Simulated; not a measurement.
# Ge2Au2Y2, HSE06: a self-consistent calculation at fixed positions

Program: an electronic-structure code (development build), plane waves with its own PAW datasets. The cell is strained, with displaced atoms. It was generated, and needn't be a real material.

## Input

Lengths are in Å, energies in eV and positions fractional. Keys for the starting density, mixing and convergence are left out.

```yaml
crystal:
  lattice:
    - [2.179424, 3.879429, 0.081618]
    - [-2.328395, 3.965437, -0.086304]
    - [0.278292, -0.004484, 7.32511]
  atoms:
    - { symbol: Ge, position: [0.316877, 0.356314, 0.826309] }
    - { symbol: Ge, position: [0.657239, 0.671215, 0.322031] }
    - { symbol: Au, position: [0.308209, 0.339335, 0.251489] }
    - { symbol: Au, position: [0.651429, 0.682001, 0.754317] }
    - { symbol: "Y", position: [0.982707, 0.011808, 0.033124] }
    - { symbol: "Y", position: [0.995057, 0.997143, 0.534257] }
kpoints:
  mp_grid: { grid: [3, 3, 2], shift: [0, 0, 0] }
magnetization:
  spin_polarized: false
scf:
  occupations: { method: gaussian, width: 0.2047 }
hamiltonian:
  pseudopotentials: { kind: paw }
  xc: hse06
basis:
  ecutwfc: 420
```

## Result

The hybrid ran on the mesh above. Its free energy and density were then corrected to a 5×5×3 mesh, by adding the change that a PBE run showed between the two meshes.

- Free energy: -42603.6150 eV per cell, -7100.6025 eV per atom (its zero depends on the PAW datasets)
- Valence electrons: 88
- k-points at the start of the run: 10
- Spin: not polarised

Electrons near each atom are the smooth valence density's integral over a sphere (radii in Å: Ge 1.40, Au 1.40, Y 1.40). The spheres may overlap, only waves up to 11 Å⁻¹ are summed, and the values aren't ionic charges.

| Atom | Electrons |
|---|---|
| Ge 1 | 13.00 |
| Ge 2 | 13.01 |
| Au 3 | 18.01 |
| Au 4 | 18.00 |
| Y 5 | 8.80 |
| Y 6 | 8.78 |

Long-wave Fourier components of the smooth valence density, as the integral over the cell of the density times exp(-iG·r), in electrons:

| h k l | d, Å | Re | Im |
|---|---|---|---|
| 0 0 1 | 7.310 | 0.63 | -0.10 |
| 0 1 0 | 3.966 | -12.1 | 1.61 |
| 1 1 0 | 3.920 | -12.5 | -0.32 |
| 1 0 0 | 3.838 | -10.5 | -1.64 |
| 0 0 2 | 3.655 | -28.3 | 13.0 |
| 0 1 -1 | 3.586 | 7.01 | -8.45 |
| 1 0 1 | 3.492 | -6.25 | -8.90 |
| 1 1 1 | 3.456 | 5.19 | 9.35 |
| 1 1 -1 | 3.454 | -5.50 | 6.36 |
| 0 1 1 | 3.393 | -8.40 | -7.59 |
| 1 0 -1 | 3.311 | 6.60 | -5.80 |
| 0 1 -2 | 2.780 | 25.8 | 10.6 |
| 1 0 2 | 2.736 | 24.5 | -9.31 |
| 1 1 2 | 2.675 | 24.9 | -9.54 |

This state isn't known to be the ground state.
